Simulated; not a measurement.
# Tl3Sm, PBE +U: a self-consistent calculation at fixed positions

Program: an electronic-structure code (development build), plane waves with its own PAW datasets. The cell is strained, with displaced atoms. It was generated, and needn't be a real material.

## Input

Lengths are in Å, energies in eV and positions fractional. Keys for the starting density, mixing and convergence are left out.

```yaml
crystal:
  lattice:
    - [4.709707, -0.054252, -0.004345]
    - [-0.054252, 4.780506, 0.017052]
    - [-0.004345, 0.017052, 4.762095]
  atoms:
    - { symbol: Tl, position: [0.93805, 0.50992, 0.533988] }
    - { symbol: Tl, position: [0.545441, 0.05046, 0.500065] }
    - { symbol: Tl, position: [0.543085, 0.450585, 0.95579] }
    - { symbol: Sm, position: [0.968199, 0.98018, 0.009539], spin: 5.0 }
kpoints:
  mp_grid: { grid: [4, 4, 4], shift: [0.0, 0.0, 0.0] }
magnetization:
  spin_polarized: true
scf:
  occupations: { method: fermi_dirac, width: 0.0495 }
hamiltonian:
  pseudopotentials: { kind: paw }
  xc: pbe
  hubbard: { projectors: atomic, sites: [{ species: Sm, l: f, u_eff: 7.22 }] }
basis:
  ecutwfc: 420
```

## Result

- Free energy: -42576.0358 eV per cell, -10644.0089 eV per atom (its zero depends on the PAW datasets)
- Energy extrapolated to zero smearing: -42576.0273 eV per cell
- Valence electrons: 55
- k-points at the start of the run: 36
- Spin: collinear
- Total spin moment of the cell: about 6.2 μB

Electrons near each atom are the smooth valence density's integral over a sphere (radii in Å: Tl 1.40, Sm 1.40). The spheres may overlap, only waves up to 11 Å⁻¹ are summed, and the values aren't ionic charges. The spin moments are the program's own, from other spheres that don't overlap.

| Atom | Electrons | Spin moment, μB |
|---|---|---|
| Tl 1 | 11.43 | 0.01 |
| Tl 2 | 11.42 | 0.01 |
| Tl 3 | 11.43 | 0.01 |
| Sm 4 | 13.91 | 5.89 |

Eigenvalues of the Hubbard occupation matrices (spin up; spin down):

- Sm 4 4f: 0.00 0.98 0.98 0.99 0.99 0.99 0.99; 0.00 0.00 0.00 0.00 0.00 0.00 0.00

Long-wave Fourier components of the smooth valence density, as its integral over the cell times exp(-iG·r), in electrons:

| h k l | d, Å | Re | Im |
|---|---|---|---|
| 0 1 0 | 4.779 | 2.22 | -3.93 |
| 0 0 1 | 4.762 | 2.14 | 4.04 |
| 1 0 0 | 4.709 | 2.07 | 11.5 |
| 1 -1 0 | 3.393 | 1.45 | -7.15 |
| 0 1 1 | 3.385 | 3.37 | -3.39 |
| 0 1 -1 | 3.361 | 2.12 | 5.06 |
| 1 0 -1 | 3.351 | 3.82 | -0.01 |
| 1 0 1 | 3.345 | 1.67 | -2.16 |
| 1 1 0 | 3.317 | 3.19 | 5.28 |
| 1 -1 -1 | 2.772 | 23.4 | 0.41 |
| 1 -1 1 | 2.755 | 26.4 | -0.08 |
| 1 1 1 | 2.726 | 24.7 | 1.20 |
| 1 1 -1 | 2.717 | 23.6 | 1.21 |
| 0 2 0 | 2.390 | 20.0 | 0.97 |

This state isn't known to be the ground state. An open f shell has many self-consistent states, and a run often ends in a higher one.
